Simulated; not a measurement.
# Ga2Tm, PBE: a self-consistent calculation at fixed positions

Program: an electronic-structure code (development build), plane waves with its own PAW datasets. The cell is a crystal's, with a point defect. It was generated, and needn't be a real material.

## Input

Lengths are in Å, energies in eV and positions fractional. Keys for the starting density, mixing and convergence are left out.

```yaml
crystal:
  lattice:
    - [4.005178, 0.047565, -0.049187]
    - [-1.961397, 3.446821, -0.068603]
    - [-0.047257, -0.103391, 3.958586]
  atoms:
    - { symbol: Ga, position: [0.327852, 0.597242, 0.430536] }
    - { symbol: Ga, position: [0.68759, 0.355972, 0.484477] }
    - { symbol: Tm, position: [0.019646, 0.030317, 0.002736] }
kpoints:
  mp_grid: { grid: [5, 5, 5], shift: [0.5, 0.5, 0.5] }
magnetization:
  spin_polarized: false
scf:
  occupations: { method: fermi_dirac }
  lower_state_search: "off"
hamiltonian:
  pseudopotentials: { kind: paw }
  xc: pbe
basis:
  ecutwfc: 420
```

## Result

- Free energy: -20477.6031 eV per cell, -6825.8677 eV per atom (its zero depends on the PAW datasets)
- Energy extrapolated to zero smearing: -20477.4142 eV per cell
- Valence electrons: 49
- k-points at the start of the run: 63
- Spin: not polarised

Electrons near each atom are the smooth valence density's integral over a sphere (radii in Å: Ga 1.40, Tm 1.40). The spheres may overlap, only waves up to 11 Å⁻¹ are summed, and the values aren't ionic charges.

| Atom | Electrons |
|---|---|
| Ga 1 | 12.73 |
| Ga 2 | 12.64 |
| Tm 3 | 21.01 |

Long-wave Fourier components of the smooth valence density, as the integral over the cell of the density times exp(-iG·r), in electrons:

| h k l | d, Å | Re | Im |
|---|---|---|---|
| 0 0 1 | 3.954 | -1.65 | -5.75 |
| 1 0 0 | 3.502 | 8.55 | -1.71 |
| 0 1 0 | 3.466 | 2.55 | -5.35 |
| 1 -1 0 | 3.433 | 10.9 | 2.34 |
| 1 0 -1 | 2.684 | 23.9 | -4.60 |
| 0 1 -1 | 2.677 | 24.6 | -3.75 |
| 1 -1 1 | 2.600 | 22.2 | 1.27 |
| 1 -1 -1 | 2.584 | 16.4 | 0.12 |
| 1 0 1 | 2.562 | 18.4 | -1.04 |
| 0 1 1 | 2.541 | 26.3 | 2.63 |
| 1 1 0 | 2.021 | 24.0 | -2.36 |
| 2 -1 0 | 2.002 | 24.8 | -3.93 |
| 1 -2 0 | 1.982 | 22.4 | -1.08 |
| 0 0 2 | 1.977 | 22.6 | 6.18 |

This state isn't known to be the ground state. Spin polarisation was switched off, and a magnetic state may lie much lower.
